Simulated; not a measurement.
# Al2P2O8, a composed functional: a self-consistent calculation at fixed positions

Program: an electronic-structure code (development build), plane waves with its own PAW datasets. The cell is a slab in vacuum. It was generated, and needn't be a real material.

## Input

Lengths are in Å, energies in eV and positions fractional. Keys for the starting density, mixing and convergence are left out.

```yaml
crystal:
  lattice:
    - [5.086876, 0.0, 0.0]
    - [0.261794, -8.099817, 0.0]
    - [0.0, 0.0, 12.491011]
  atoms:
    - { symbol: Al, position: [0.288681, 0.061468, 0.04702] }
    - { symbol: Al, position: [0.212537, 0.581735, 0.298553] }
    - { symbol: P, position: [0.214375, 0.441918, 0.064576] }
    - { symbol: P, position: [0.281419, 0.955671, 0.276019] }
    - { symbol: O, position: [0.254054, 0.261006, 0.058333] }
    - { symbol: O, position: [0.25077, 0.779152, 0.285842] }
    - { symbol: O, position: [0.310071, 0.989954, 0.163357] }
    - { symbol: O, position: [0.200563, 0.48801, 0.178826] }
    - { symbol: O, position: [0.53892, 2.0e-05, 0.32702] }
    - { symbol: O, position: [0.974108, 0.48432, 0.017086] }
    - { symbol: O, position: [0.066392, 0.040667, 0.321989] }
    - { symbol: O, position: [0.437651, 0.527369, 0.02064] }
kpoints:
  mp_grid: { grid: [4, 3, 1], shift: [0.0, 0.5, 0.0] }
magnetization:
  spin_polarized: false
scf:
  occupations: { method: fermi_dirac }
  lower_state_search: "off"
hamiltonian:
  pseudopotentials: { kind: paw }
  xc: { exchange: { rpw86: 0.51, pbe: 0.49 }, correlation: pbe }
basis:
  ecutwfc: 420
```

## Result

- Free energy: -7167.0373 eV per cell, -597.2531 eV per atom (its zero depends on the PAW datasets)
- Energy extrapolated to zero smearing: -7166.8329 eV per cell
- Valence electrons: 64
- k-points at the start of the run: 7
- Spin: not polarised

Electrons near each atom are the smooth valence density's integral over a sphere (radii in Å: Al 1.40, P 1.39, O 0.95). The spheres may overlap, only waves up to 11 Å⁻¹ are summed, and the values aren't ionic charges.

| Atom | Electrons |
|---|---|
| Al 1 | 4.06 |
| Al 2 | 3.54 |
| P 3 | 11.74 |
| P 4 | 11.76 |
| O 5 | 6.09 |
| O 6 | 6.13 |
| O 7 | 6.17 |
| O 8 | 6.06 |
| O 9 | 5.76 |
| O 10 | 5.94 |
| O 11 | 5.93 |
| O 12 | 5.83 |

Long-wave Fourier components of the smooth valence density, as its integral over the cell times exp(-iG·r), in electrons:

| h k l | d, Å | Re | Im |
|---|---|---|---|
| 0 0 1 | 12.491 | 21.5 | -39.9 |
| 0 1 0 | 8.100 | 0.78 | -1.37 |
| 0 1 1 | 6.796 | -15.7 | -18.6 |
| 0 1 -1 | 6.796 | -22.0 | 3.03 |
| 0 0 2 | 6.245 | -3.68 | -5.73 |
| 1 0 0 | 5.084 | -0.37 | -32.3 |
| 0 1 2 | 4.946 | -26.8 | 3.14 |
| 0 1 -2 | 4.946 | -13.8 | -23.2 |
| 1 0 1 | 4.709 | -22.3 | -11.9 |
| 1 0 -1 | 4.709 | 23.2 | -13.2 |
| 1 1 0 | 4.370 | -6.30 | -3.26 |
| 1 -1 0 | 4.245 | -5.54 | 2.60 |
| 0 0 3 | 4.164 | 18.9 | -1.92 |
| 1 1 1 | 4.125 | -12.6 | 2.95 |

This state isn't known to be the ground state.
